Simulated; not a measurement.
# Ge4Br2, a composed functional: a self-consistent calculation at fixed positions

Program: an electronic-structure code (development build), plane waves with its own PAW datasets. The cell is a known structure type with other elements put in, then strained and with its atoms displaced. It was generated, and needn't be a real material.

## Input

Lengths are in Å, energies in eV and positions fractional. Keys for the starting density, mixing and convergence are left out.

```yaml
crystal:
  lattice:
    - [-2.380472, 3.744536, 3.724247]
    - [4.563584, -0.054686, -0.065457]
    - [2.290677, 3.71285, -3.74723]
  atoms:
    - { symbol: Ge, position: [0.247165, 0.1995, 0.896932] }
    - { symbol: Ge, position: [0.603535, 0.142639, 0.272199] }
    - { symbol: Ge, position: [0.7794, 0.788933, 0.137324] }
    - { symbol: Ge, position: [0.440314, 0.877306, 0.724984] }
    - { symbol: Br, position: [0.811418, 0.562328, 0.715726] }
    - { symbol: Br, position: [0.223736, 0.469106, 0.3295] }
kpoints:
  mp_grid: { grid: [4, 5, 4], shift: [0.5, 0.0, 0.0] }
magnetization:
  spin_polarized: false
scf:
  occupations: { method: fermi_dirac, width: 0.0712 }
  lower_state_search: "off"
hamiltonian:
  pseudopotentials: { kind: paw }
  xc:
    exchange: { pbe: { weight: 1.0, kappa: 0.755, mu: 0.2163 } }
    correlation: pbe
basis:
  ecutwfc: 420
```

## Result

- Free energy: -22731.5274 eV per cell, -3788.5879 eV per atom (its zero depends on the PAW datasets)
- Energy extrapolated to zero smearing: -22731.4981 eV per cell
- Valence electrons: 70
- k-points at the start of the run: 40
- Spin: not polarised

Electrons near each atom are the smooth valence density's integral over a sphere (radii in Å: Ge 1.40, Br 1.40). The spheres may overlap, only waves up to 11 Å⁻¹ are summed, and the values aren't ionic charges.

| Atom | Electrons |
|---|---|
| Ge 1 | 12.69 |
| Ge 2 | 12.86 |
| Ge 3 | 12.72 |
| Ge 4 | 12.75 |
| Br 5 | 6.03 |
| Br 6 | 6.04 |

Long-wave Fourier components of the smooth valence density, as its integral over the cell times exp(-iG·r), in electrons:

| h k l | d, Å | Re | Im |
|---|---|---|---|
| 0 0 1 | 5.271 | 10.3 | -1.41 |
| 1 0 0 | 5.236 | -15.6 | 2.37 |
| 1 -1 -1 | 3.935 | 15.1 | -2.02 |
| 1 -1 0 | 3.933 | 0.78 | -1.01 |
| 0 1 1 | 3.850 | 1.08 | -0.49 |
| 0 1 0 | 3.834 | 12.9 | 0.04 |
| 1 0 1 | 3.728 | 21.4 | -2.82 |
| 1 0 -1 | 3.702 | -14.3 | 0.97 |
| 2 -1 0 | 2.730 | 20.6 | -4.03 |
| 2 -1 -1 | 2.725 | -15.3 | 1.07 |
| 1 -1 -2 | 2.706 | 15.4 | -0.74 |
| 1 -1 1 | 2.705 | 15.9 | -3.87 |
| 0 1 2 | 2.683 | 13.5 | -4.33 |
| 0 1 -1 | 2.667 | 5.92 | -1.85 |

This state isn't known to be the ground state.
